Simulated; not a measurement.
# O2SPr2Zr2, PBE: a self-consistent calculation at fixed positions

Program: an electronic-structure code (development build), plane waves with its own PAW datasets. The cell is a crystal's, with a point defect. It was generated, and needn't be a real material.

## Input

Lengths are in Å, energies in eV and positions fractional. Keys for the starting density, mixing and convergence are left out.

```yaml
crystal:
  lattice:
    - [3.882166, -0.037716, -0.056416]
    - [-0.037716, 4.009536, -0.03555]
    - [-0.120789, -0.076113, 8.524619]
  atoms:
    - { symbol: O, position: [0.756864, 0.261064, 0.002206] }
    - { symbol: O, position: [0.252403, 0.732732, 0.994308] }
    - { symbol: S, position: [0.76529, 0.746794, 0.329555] }
    - { symbol: Pr, position: [0.237636, 0.267007, 0.142811] }
    - { symbol: Pr, position: [0.734791, 0.75737, 0.858093] }
    - { symbol: Zr, position: [0.7494, 0.259359, 0.502131] }
    - { symbol: Zr, position: [0.258364, 0.739878, 0.505076] }
kpoints:
  mp_grid: { grid: [5, 5, 2], shift: [0.0, 0.0, 0.5] }
magnetization:
  spin_polarized: false
scf:
  occupations: { method: fermi_dirac, width: 0.0181 }
  lower_state_search: "off"
hamiltonian:
  pseudopotentials: { kind: paw }
  xc: pbe
total_charge: -1
basis:
  ecutwfc: 420
```

## Result

- Free energy: -24266.4018 eV per cell, -3466.6288 eV per atom (its zero depends on the PAW datasets)
- Energy extrapolated to zero smearing: -24266.3776 eV per cell
- Valence electrons: 69
- k-points at the start of the run: 25
- Spin: not polarised

Electrons near each atom are the smooth valence density's integral over a sphere (radii in Å: O 0.95, S 1.32, Pr 1.40, Zr 1.40). The spheres may overlap, only waves up to 11 Å⁻¹ are summed, and the values aren't ionic charges.

| Atom | Electrons |
|---|---|
| O 1 | 5.75 |
| O 2 | 5.75 |
| S 3 | 5.79 |
| Pr 4 | 10.67 |
| Pr 5 | 10.64 |
| Zr 6 | 10.54 |
| Zr 7 | 10.59 |

Long-wave Fourier components of the smooth valence density, as its integral over the cell times exp(-iG·r), in electrons:

| h k l | d, Å | Re | Im |
|---|---|---|---|
| 0 0 1 | 8.521 | 1.59 | -4.14 |
| 0 0 2 | 4.261 | 21.2 | 2.85 |
| 0 1 0 | 4.008 | -2.46 | 3.76 |
| 1 0 0 | 3.880 | -0.07 | 3.59 |
| 0 1 -1 | 3.653 | 8.32 | -2.48 |
| 0 1 1 | 3.602 | -8.64 | -0.68 |
| 1 0 -1 | 3.571 | 7.87 | -0.31 |
| 1 0 1 | 3.494 | -7.09 | -2.72 |
| 0 1 -2 | 2.946 | 11.6 | -2.10 |
| 1 0 -2 | 2.911 | 12.0 | -0.54 |
| 0 1 2 | 2.893 | -14.0 | -0.53 |
| 0 0 3 | 2.840 | -9.41 | 1.08 |
| 1 0 2 | 2.828 | -12.0 | -1.83 |
| 1 -1 0 | 2.816 | -6.98 | 2.08 |

This state isn't known to be the ground state.
